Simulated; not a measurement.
# CO2, PBE: a self-consistent calculation at fixed positions

Program: an electronic-structure code (development build), plane waves with its own PAW datasets. The cell is a known structure type with other elements put in, then strained and with its atoms displaced. It was generated, and needn't be a real material.

## Input

Lengths are in Å, energies in eV and positions fractional. Keys for the starting density, mixing and convergence are left out.

```yaml
crystal:
  lattice:
    - [0.045021, 2.331341, 2.290648]
    - [2.371566, 0.039331, 2.296337]
    - [2.412535, 2.378, -0.001638]
  atoms:
    - { symbol: C, position: [0.073942, 0.076687, 0.964949] }
    - { symbol: O, position: [0.273319, 0.332009, 0.305803] }
    - { symbol: O, position: [0.761271, 0.852146, 0.731474] }
kpoints:
  mp_grid: { grid: [7, 7, 7], shift: [0.0, 0.0, 0.0] }
magnetization:
  spin_polarized: false
scf:
  occupations: { method: fermi_dirac }
  lower_state_search: "off"
hamiltonian:
  pseudopotentials: { kind: paw }
  xc: pbe
basis:
  ecutwfc: 420
```

## Result

- Free energy: -1374.0135 eV per cell, -458.0045 eV per atom (its zero depends on the PAW datasets)
- Energy extrapolated to zero smearing: -1373.9717 eV per cell
- Valence electrons: 16
- k-points at the start of the run: 172
- Spin: not polarised

Electrons near each atom are the smooth valence density's integral over a sphere (radii in Å: C 1.06, O 0.95). The spheres may overlap, only waves up to 11 Å⁻¹ are summed, and the values aren't ionic charges.

| Atom | Electrons |
|---|---|
| C 1 | 3.08 |
| O 2 | 5.37 |
| O 3 | 5.36 |

Long-wave Fourier components of the smooth valence density, as its integral over the cell times exp(-iG·r), in electrons:

| h k l | d, Å | Re | Im |
|---|---|---|---|
| 0 0 1 | 2.727 | -0.09 | 0.54 |
| 1 1 1 | 2.724 | 2.46 | -2.37 |
| 0 1 0 | 2.665 | 1.93 | -1.09 |
| 1 0 0 | 2.656 | 1.25 | -0.68 |
| 0 1 1 | 2.368 | -4.01 | 4.09 |
| 1 0 1 | 2.334 | -5.25 | 1.18 |
| 1 1 0 | 2.294 | -4.52 | 3.29 |
| 1 1 2 | 1.694 | 2.98 | -3.52 |
| 1 2 1 | 1.649 | 0.99 | -4.65 |
| 1 0 -1 | 1.646 | 4.64 | -0.33 |
| 0 1 -1 | 1.639 | 4.06 | -2.16 |
| 2 1 1 | 1.633 | 2.68 | -3.72 |
| 1 -1 0 | 1.633 | 4.28 | 1.90 |
| 1 2 2 | 1.437 | 0.10 | 0.91 |

This state isn't known to be the ground state.
